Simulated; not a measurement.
# K2Cl4, a composed functional: a self-consistent calculation at fixed positions

Program: an electronic-structure code (development build), plane waves with its own PAW datasets. The cell is a known structure type with other elements put in, at an estimated volume. It was generated, and needn't be a real material.

## Input

Lengths are in Å, energies in eV and positions fractional. Keys for the starting density, mixing and convergence are left out.

```yaml
crystal:
  lattice:
    - [6.647769, 0.0, 0.0]
    - [0.0, 7.371078, 0.0]
    - [0.0, 0.0, 3.881389]
  atoms:
    - { symbol: K, position: [0.0, 0.0, 0.0] }
    - { symbol: K, position: [0.5, 0.5, 0.5] }
    - { symbol: Cl, position: [0.278, 0.362, 0.0] }
    - { symbol: Cl, position: [0.722, 0.638, 0.0] }
    - { symbol: Cl, position: [0.778, 0.138, 0.5] }
    - { symbol: Cl, position: [0.222, 0.862, 0.5] }
kpoints:
  mp_grid: { grid: [3, 3, 5], shift: [0.0, 0.0, 0.0] }
magnetization:
  spin_polarized: false
scf:
  occupations: { method: tetrahedron }
  lower_state_search: "off"
hamiltonian:
  pseudopotentials: { kind: paw }
  xc: { exchange: r2scan, correlation: pbesol }
basis:
  ecutwfc: 500
```

## Result

- Free energy: -7441.9812 eV per cell, -1240.3302 eV per atom (its zero depends on the PAW datasets)
- Valence electrons: 46
- k-points at the start of the run: 12
- Spin: not polarised

Electrons near each atom are the smooth valence density's integral over a sphere (radii in Å: K 1.40, Cl 1.28). The spheres may overlap, only waves up to 11 Å⁻¹ are summed, and the values aren't ionic charges.

| Atom | Electrons |
|---|---|
| K 1 | 8.01 |
| K 2 | 8.01 |
| Cl 3 | 6.11 |
| Cl 4 | 6.11 |
| Cl 5 | 6.11 |
| Cl 6 | 6.11 |

Long-wave Fourier components of the smooth valence density, as its integral over the cell times exp(-iG·r), in electrons:

| h k l | d, Å | Re | Im |
|---|---|---|---|
| 1 1 0 | 4.937 | 16.3 | 0.00 |
| 1 -1 0 | 4.937 | 16.3 | 0.00 |
| 0 2 0 | 3.686 | 9.09 | 0.00 |
| 0 1 1 | 3.434 | 0.52 | 0.00 |
| 0 1 -1 | 3.434 | 0.52 | 0.00 |
| 1 0 1 | 3.352 | 8.17 | 0.00 |
| 1 0 -1 | 3.352 | 8.17 | 0.00 |
| 2 0 0 | 3.324 | -3.86 | 0.00 |
| 1 2 0 | 3.223 | 14.9 | 0.00 |
| 1 -2 0 | 3.223 | -14.9 | 0.00 |
| 1 1 1 | 3.051 | -10.7 | 0.00 |
| 1 1 -1 | 3.051 | -10.7 | 0.00 |
| 1 -1 1 | 3.051 | 10.7 | 0.00 |
| 1 -1 -1 | 3.051 | 10.7 | 0.00 |

This state isn't known to be the ground state.
